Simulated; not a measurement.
# Cl4Rb2I2Pd, r2SCAN: a self-consistent calculation at fixed positions

Program: an electronic-structure code (development build), plane waves with its own PAW datasets. The cell is a known structure type with other elements put in, then strained and with its atoms displaced. It was generated, and needn't be a real material.

## Input

Lengths are in Å, energies in eV and positions fractional. Keys for the starting density, mixing and convergence are left out.

```yaml
crystal:
  lattice:
    - [-4.172426, 4.09696, 4.371434]
    - [4.111727, -4.100533, 4.318189]
    - [4.193296, 4.121403, -4.374764]
  atoms:
    - { symbol: Cl, position: [0.198748, 0.194981, 0.407041] }
    - { symbol: Cl, position: [0.2064, 0.790374, 0.999653] }
    - { symbol: Cl, position: [0.792388, 0.800134, 0.588502] }
    - { symbol: Cl, position: [0.795037, 0.202729, 0.997489] }
    - { symbol: Rb, position: [0.247765, 0.745027, 0.502729] }
    - { symbol: Rb, position: [0.752521, 0.255919, 0.497981] }
    - { symbol: I, position: [0.340866, 0.347063, 0.002195] }
    - { symbol: I, position: [0.654037, 0.649675, 0.003403] }
    - { symbol: Pd, position: [0.004203, 0.002806, 0.008285] }
kpoints:
  mp_grid: { grid: [3, 3, 3], shift: [0.0, 0.0, 0.5] }
magnetization:
  spin_polarized: false
scf:
  occupations: { method: gaussian, width: 0.0403 }
  lower_state_search: "off"
hamiltonian:
  pseudopotentials: { kind: paw }
  xc: r2scan
basis:
  ecutwfc: 500
```

## Result

- Free energy: -32942.8543 eV per cell, -3660.3171 eV per atom (its zero depends on the PAW datasets)
- Energy extrapolated to zero smearing: -32942.8543 eV per cell
- Valence electrons: 98
- k-points at the start of the run: 14
- Spin: not polarised

Electrons near each atom are the smooth valence density's integral over a sphere (radii in Å: Cl 1.28, Rb 1.40, I 1.40, Pd 1.40). The spheres may overlap, only waves up to 11 Å⁻¹ are summed, and the values aren't ionic charges.

| Atom | Electrons |
|---|---|
| Cl 1 | 6.21 |
| Cl 2 | 6.19 |
| Cl 3 | 6.18 |
| Cl 4 | 6.20 |
| Rb 5 | 7.42 |
| Rb 6 | 7.42 |
| I 7 | 15.07 |
| I 8 | 15.07 |
| Pd 9 | 17.21 |

Long-wave Fourier components of the smooth valence density, as its integral over the cell times exp(-iG·r), in electrons:

| h k l | d, Å | Re | Im |
|---|---|---|---|
| 1 0 -1 | 6.045 | 5.77 | -0.16 |
| 0 1 -1 | 5.973 | 5.45 | 0.10 |
| 1 0 0 | 5.968 | 6.60 | -0.58 |
| 0 1 0 | 5.963 | 5.49 | -0.30 |
| 0 0 1 | 5.856 | 32.7 | -1.33 |
| 1 -1 0 | 5.827 | 32.6 | 0.41 |
| 1 1 -1 | 4.345 | 13.6 | 0.10 |
| 1 -1 -1 | 4.152 | 33.9 | 1.54 |
| 1 -1 1 | 4.109 | 33.3 | -1.22 |
| 1 1 -2 | 3.506 | 15.8 | 0.17 |
| 2 0 -1 | 3.498 | 15.2 | 0.03 |
| 1 1 0 | 3.472 | 16.0 | -0.97 |
| 0 2 -1 | 3.468 | 16.4 | -0.21 |
| 1 0 -2 | 3.430 | -3.32 | 0.30 |

This state isn't known to be the ground state.
